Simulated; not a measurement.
# O10V4Li2, a composed functional: a self-consistent calculation at fixed positions

Program: an electronic-structure code (development build), plane waves with its own PAW datasets. The cell is strained, with displaced atoms. It was generated, and needn't be a real material.

## Input

Lengths are in Å, energies in eV and positions fractional. Keys for the starting density, mixing and convergence are left out.

```yaml
crystal:
  lattice:
    - [-11.17323115, -0.04086989, -0.04055322]
    - [-0.01150868, -4.88754789, 1.78268017]
    - [0.02450109, 4.89939682, 1.81526619]
  atoms:
    - { symbol: O, position: [0.87728041, 0.93298188, 0.04598177] }
    - { symbol: O, position: [0.11832505, 0.02847056, 0.92735462] }
    - { symbol: O, position: [0.36514891, 0.05860987, 0.97795365] }
    - { symbol: O, position: [0.62375669, 0.94804299, 0.05377774] }
    - { symbol: V, position: [0.59715312, 0.82074207, 0.22808414] }
    - { symbol: V, position: [0.41233847, 0.22460759, 0.81608579] }
    - { symbol: V, position: [0.09441254, 0.19131483, 0.78556565] }
    - { symbol: V, position: [0.90210887, 0.80867271, 0.22915151] }
    - { symbol: O, position: [0.9315767, 0.24224116, 0.77179794] }
    - { symbol: O, position: [0.08014151, 0.75908902, 0.23372309] }
    - { symbol: O, position: [0.4188014, 0.76184221, 0.25519735] }
    - { symbol: O, position: [0.57004723, 0.25065841, 0.77224138] }
    - { symbol: Li, position: [0.24669236, 0.88181239, 0.10950407] }
    - { symbol: Li, position: [0.74542972, 0.11835996, 0.8866101] }
    - { symbol: O, position: [0.76291362, 0.72676587, 0.29665579] }
    - { symbol: O, position: [0.24763086, 0.28694225, 0.7141578] }
kpoints:
  mp_grid: { grid: [2, 5, 5], shift: [0.0, 0.5, 0.5] }
magnetization:
  spin_polarized: false
scf:
  occupations: { method: fermi_dirac }
  lower_state_search: "off"
hamiltonian:
  pseudopotentials: { kind: paw }
  xc: { exchange: { rpw86: 0.58, rpbe: 0.42 }, correlation: lda }
basis:
  ecutwfc: 420
```

## Result

- Free energy: -18028.8695 eV per cell, -1126.8043 eV per atom (its zero depends on the PAW datasets)
- Energy extrapolated to zero smearing: -18028.7881 eV per cell
- Valence electrons: 118
- k-points at the start of the run: 26
- Spin: not polarised

Electrons near each atom are the smooth valence density's integral over a sphere (radii in Å: O 0.95, V 1.40, Li 1.40). The spheres may overlap, only waves up to 11 Å⁻¹ are summed, and the values aren't ionic charges.

| Atom | Electrons |
|---|---|
| O 1 | 5.85 |
| O 2 | 5.88 |
| O 3 | 5.65 |
| O 4 | 5.89 |
| V 5 | 14.33 |
| V 6 | 14.02 |
| V 7 | 14.73 |
| V 8 | 14.82 |
| O 9 | 5.88 |
| O 10 | 5.82 |
| O 11 | 5.83 |
| O 12 | 5.90 |
| Li 13 | 3.21 |
| Li 14 | 3.01 |
| O 15 | 5.82 |
| O 16 | 5.72 |

Long-wave Fourier components of the smooth valence density, as its integral over the cell times exp(-iG·r), in electrons:

| h k l | d, Å | Re | Im |
|---|---|---|---|
| 1 0 0 | 11.173 | 0.73 | -0.18 |
| 2 0 0 | 5.586 | 13.5 | 0.15 |
| 0 1 -1 | 4.893 | -48.8 | -0.26 |
| 1 1 -1 | 4.494 | -11.1 | -1.69 |
| 1 -1 1 | 4.470 | 10.1 | -0.11 |
| 3 0 0 | 3.724 | -1.28 | -0.01 |
| 2 1 -1 | 3.694 | -14.2 | -1.93 |
| 2 -1 1 | 3.668 | -15.6 | 0.87 |
| 0 0 1 | 3.384 | 28.4 | -0.99 |
| 0 1 0 | 3.370 | 31.7 | 0.30 |
| 1 0 -1 | 3.247 | -21.7 | -2.79 |
| 1 0 1 | 3.230 | 19.7 | -0.37 |
| 1 -1 0 | 3.230 | 21.7 | -0.57 |
| 1 1 0 | 3.222 | -19.0 | 3.31 |

This state isn't known to be the ground state.
